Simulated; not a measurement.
# O16Zn4Ag8Sb4, a composed functional: a self-consistent calculation at fixed positions

Program: an electronic-structure code (development build), plane waves with its own PAW datasets. The cell is a slab in vacuum. It was generated, and needn't be a real material.

## Input

Lengths are in Å, energies in eV and positions fractional. Keys for the starting density, mixing and convergence are left out.

```yaml
crystal:
  lattice:
    - [7.854087, 0.0, 0.0]
    - [3.582392, 8.326748, 0.0]
    - [0.0, 0.0, 17.705393]
  atoms:
    - { symbol: O, position: [0.64784, 0.177071, 0.062532] }
    - { symbol: O, position: [0.269319, 0.9346, 0.259786] }
    - { symbol: O, position: [0.93681, 0.562889, 0.158769] }
    - { symbol: O, position: [0.55437, 0.321113, 0.351103] }
    - { symbol: Zn, position: [0.865781, 0.814291, 0.162479] }
    - { symbol: Zn, position: [0.495559, 0.551482, 0.358384] }
    - { symbol: Zn, position: [0.639588, 0.40296, 0.089892] }
    - { symbol: Zn, position: [0.261167, 0.158522, 0.281166] }
    - { symbol: O, position: [0.418737, 0.594395, 0.116956] }
    - { symbol: O, position: [0.05306, 0.342889, 0.307512] }
    - { symbol: O, position: [0.248706, 0.1645, 0.058548] }
    - { symbol: O, position: [0.865786, 0.922012, 0.253094] }
    - { symbol: O, position: [0.773399, 0.310148, 0.175499] }
    - { symbol: O, position: [0.389527, 0.071337, 0.367322] }
    - { symbol: O, position: [0.647031, 0.863707, 0.130577] }
    - { symbol: O, position: [0.262155, 0.627267, 0.327159] }
    - { symbol: Ag, position: [0.672084, 0.718321, 0.016159] }
    - { symbol: Ag, position: [0.279784, 0.486755, 0.207941] }
    - { symbol: Ag, position: [0.037933, 0.080067, 0.13464] }
    - { symbol: Ag, position: [0.662187, 0.827197, 0.327914] }
    - { symbol: Sb, position: [0.460563, 0.120303, 0.111569] }
    - { symbol: Sb, position: [0.088391, 0.877006, 0.309487] }
    - { symbol: Sb, position: [0.232939, 0.708643, 0.048261] }
    - { symbol: Sb, position: [0.854716, 0.464128, 0.236768] }
    - { symbol: O, position: [0.014127, 0.824675, 0.080617] }
    - { symbol: O, position: [0.634373, 0.582257, 0.269522] }
    - { symbol: O, position: [0.801235, 0.411384, 0.013731] }
    - { symbol: O, position: [0.432803, 0.169628, 0.206885] }
    - { symbol: Ag, position: [0.075485, 0.418543, 0.064198] }
    - { symbol: Ag, position: [0.699561, 0.177339, 0.257613] }
    - { symbol: Ag, position: [0.448902, 0.770955, 0.183025] }
    - { symbol: Ag, position: [0.067367, 0.519427, 0.379104] }
kpoints:
  mp_grid: { grid: [3, 2, 1], shift: [0.5, 0.5, 0.0] }
magnetization:
  spin_polarized: false
scf:
  occupations: { method: cold, width: 0.0595 }
  lower_state_search: "off"
hamiltonian:
  pseudopotentials: { kind: paw }
  xc: { exchange: { b88: 0.15, rpbe: 0.85 }, correlation: lyp }
basis:
  ecutwfc: 420
```

## Result

- Free energy: -109131.9133 eV per cell, -3410.3723 eV per atom (its zero depends on the PAW datasets)
- Energy extrapolated to zero smearing: -109131.9159 eV per cell
- Valence electrons: 356
- k-points at the start of the run: 3
- Spin: not polarised

Electrons near each atom are the smooth valence density's integral over a sphere (radii in Å: O 0.95, Zn 1.40, Ag 1.40, Sb 1.40). The spheres may overlap, only waves up to 11 Å⁻¹ are summed, and the values aren't ionic charges.

| Atom | Electrons |
|---|---|
| O 1 | 5.60 |
| O 2 | 5.73 |
| O 3 | 5.73 |
| O 4 | 5.46 |
| Zn 5 | 12.61 |
| Zn 6 | 11.85 |
| Zn 7 | 12.07 |
| Zn 8 | 12.19 |
| O 9 | 5.80 |
| O 10 | 5.72 |
| O 11 | 5.71 |
| O 12 | 5.77 |
| O 13 | 5.72 |
| O 14 | 5.45 |
| O 15 | 5.74 |
| O 16 | 5.68 |
| Ag 17 | 17.79 |
| Ag 18 | 17.85 |
| Ag 19 | 17.81 |
| Ag 20 | 17.80 |
| Sb 21 | 14.20 |
| Sb 22 | 13.47 |
| Sb 23 | 13.93 |
| Sb 24 | 14.14 |
| O 25 | 5.87 |
| O 26 | 5.86 |
| O 27 | 5.48 |
| O 28 | 5.88 |
| Ag 29 | 18.02 |
| Ag 30 | 18.16 |
| Ag 31 | 18.24 |
| Ag 32 | 17.94 |

Long-wave Fourier components of the smooth valence density, as its integral over the cell times exp(-iG·r), in electrons:

| h k l | d, Å | Re | Im |
|---|---|---|---|
| 0 0 1 | 17.705 | 89.6 | -256 |
| 0 0 2 | 8.853 | -70.2 | -57.5 |
| 0 1 0 | 8.327 | -28.2 | 16.8 |
| 0 1 1 | 7.535 | 1.81 | 11.6 |
| 0 1 -1 | 7.535 | -9.11 | -6.98 |
| 1 0 0 | 7.215 | -7.00 | 2.36 |
| 1 1 0 | 6.988 | -18.4 | -3.52 |
| 1 0 1 | 6.681 | -1.53 | 17.9 |
| 1 0 -1 | 6.681 | 2.69 | 4.01 |
| 1 1 1 | 6.500 | 3.77 | -11.0 |
| 1 1 -1 | 6.500 | -4.40 | -21.3 |
| 0 1 2 | 6.065 | -29.8 | -2.56 |
| 0 1 -2 | 6.065 | -8.31 | 18.3 |
| 0 0 3 | 5.902 | 34.9 | -25.4 |

This state isn't known to be the ground state.
